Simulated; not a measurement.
# ErNiSb, r2SCAN +U: a self-consistent calculation at fixed positions

Program: an electronic-structure code (development build), plane waves with its own PAW datasets. The cell matches entry 1524278 of the Crystallography Open Database, at 1.007 times its volume per atom.

## Input

Lengths are in Å, energies in eV and positions fractional. Keys for the starting density, mixing and convergence are left out.

```yaml
crystal:
  lattice:
    - [0.0, 3.14241443, 3.14241443]
    - [3.14241443, 0.0, 3.14241443]
    - [3.14241443, 3.14241443, 0.0]
  atoms:
    - { symbol: Er, position: [0.5, 0.5, 0.5], spin: 0.0 }
    - { symbol: Ni, position: [0.25, 0.25, 0.25], spin: -3.56 }
    - { symbol: Sb, position: [0.0, 0.0, 0.0] }
kpoints:
  mp_grid: { grid: [5, 5, 5], shift: [0.0, 0.0, 0.0] }
magnetization:
  spin_polarized: true
scf:
  occupations: { method: fermi_dirac }
hamiltonian:
  pseudopotentials: { kind: paw }
  xc: r2scan
  hubbard:
    projectors: all-electron-ortho-atomic
    sites:
      - { species: Er, l: f, u_eff: 2.44 }
      - { species: Ni, l: d, u_eff: 6.58 }
basis:
  ecutwfc: 500
```

## Result

- Free energy: -24444.0798 eV per cell, -8148.0266 eV per atom (its zero depends on the PAW datasets)
- Energy extrapolated to zero smearing: -24444.0747 eV per cell
- Valence electrons: 55
- k-points at the start of the run: 63 (the crystal's symmetry wasn't imposed)
- Spin: collinear
- Total spin moment of the cell: about -3.0 μB

Electrons near each atom are the smooth valence density's integral over a sphere (radii in Å: Er 1.40, Ni 1.38, Sb 1.40). The spheres may overlap, only waves up to 11 Å⁻¹ are summed, and the values aren't ionic charges. The spin moments are the program's own, from other spheres that don't overlap.

| Atom | Electrons | Spin moment, μB |
|---|---|---|
| Er 1 | 19.90 | -3.02 |
| Ni 2 | 17.98 | 0.03 |
| Sb 3 | 13.30 | 0.02 |

Long-wave Fourier components of the smooth valence density, as its integral over the cell times exp(-iG·r), in electrons:

| h k l | d, Å | Re | Im |
|---|---|---|---|
| 0 0 1 | 3.628 | -5.76 | -15.0 |
| 0 1 0 | 3.628 | -5.76 | -15.0 |
| 1 0 0 | 3.628 | -5.76 | -15.0 |
| 1 1 1 | 3.628 | -5.76 | 15.0 |
| 0 1 1 | 3.142 | 9.92 | 0.00 |
| 1 0 1 | 3.142 | 9.92 | 0.00 |
| 1 1 0 | 3.142 | 9.92 | 0.00 |
| 1 2 1 | 2.222 | 29.3 | 0.00 |
| 2 1 1 | 2.222 | 29.3 | 0.00 |
| 0 1 -1 | 2.222 | 29.3 | 0.00 |
| 1 0 -1 | 2.222 | 29.3 | 0.00 |
| 1 1 2 | 2.222 | 29.3 | 0.00 |
| 1 -1 0 | 2.222 | 29.3 | 0.00 |
| 0 1 2 | 1.895 | -4.04 | 10.0 |

This state isn't known to be the ground state. An open f shell has many self-consistent states, and a run often ends in a higher one.
